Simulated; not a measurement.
# Bi2Ag2K4, PBE: a self-consistent calculation at fixed positions

Program: an electronic-structure code (development build), plane waves with its own PAW datasets. The cell matches entry 7209319 of the Crystallography Open Database, at 0.993 times its volume per atom.

## Input

Lengths are in Å, energies in eV and positions fractional. Keys for the starting density, mixing and convergence are left out.

```yaml
crystal:
  lattice:
    - [5.267593, 4.180154, 0.0]
    - [5.267593, -4.180154, 0.0]
    - [0.0, 0.0, -6.315125]
  atoms:
    - { symbol: Bi, position: [0.2302, 0.7698, 0.75] }
    - { symbol: Bi, position: [0.7698, 0.2302, 0.25] }
    - { symbol: Ag, position: [0.496, 0.496, 0.0] }
    - { symbol: Ag, position: [0.504, 0.504, 0.5] }
    - { symbol: K, position: [0.678, 0.976, 0.737] }
    - { symbol: K, position: [0.322, 0.024, 0.237] }
    - { symbol: K, position: [0.976, 0.678, 0.263] }
    - { symbol: K, position: [0.024, 0.322, 0.763] }
kpoints:
  mp_grid: { grid: [3, 3, 3], shift: [0.0, 0.0, 0.5] }
magnetization:
  spin_polarized: false
scf:
  occupations: { method: fermi_dirac, width: 0.1281 }
  lower_state_search: "off"
hamiltonian:
  pseudopotentials: { kind: paw }
  xc: pbe
basis:
  ecutwfc: 420
```

## Result

- Free energy: -46128.0367 eV per cell, -5766.0046 eV per atom (its zero depends on the PAW datasets)
- Energy extrapolated to zero smearing: -46128.0345 eV per cell
- Valence electrons: 104
- k-points at the start of the run: 8
- Spin: not polarised

Electrons near each atom are the smooth valence density's integral over a sphere (radii in Å: Bi 1.40, Ag 1.40, K 1.40). The spheres may overlap, only waves up to 11 Å⁻¹ are summed, and the values aren't ionic charges.

| Atom | Electrons |
|---|---|
| Bi 1 | 12.97 |
| Bi 2 | 12.97 |
| Ag 3 | 18.04 |
| Ag 4 | 18.04 |
| K 5 | 7.84 |
| K 6 | 7.84 |
| K 7 | 7.84 |
| K 8 | 7.84 |

Long-wave Fourier components of the smooth valence density, as its integral over the cell times exp(-iG·r), in electrons:

| h k l | d, Å | Re | Im |
|---|---|---|---|
| 0 1 0 | 6.549 | -23.0 | 0.00 |
| 1 0 0 | 6.549 | -23.0 | 0.00 |
| 1 1 0 | 5.268 | 41.0 | 0.00 |
| 0 1 1 | 4.546 | -12.3 | -1.93 |
| 0 1 -1 | 4.546 | 12.3 | -1.93 |
| 1 0 1 | 4.546 | 12.3 | -1.93 |
| 1 0 -1 | 4.546 | -12.3 | -1.93 |
| 1 -1 0 | 4.180 | 2.14 | 0.00 |
| 1 1 1 | 4.045 | 0.00 | -0.18 |
| 1 1 -1 | 4.045 | 0.00 | -0.18 |
| 1 -1 1 | 3.486 | -17.0 | 0.00 |
| 1 -1 -1 | 3.486 | 17.0 | 0.00 |
| 0 2 0 | 3.274 | 13.7 | 0.00 |
| 2 0 0 | 3.274 | 13.7 | 0.00 |

This state isn't known to be the ground state.
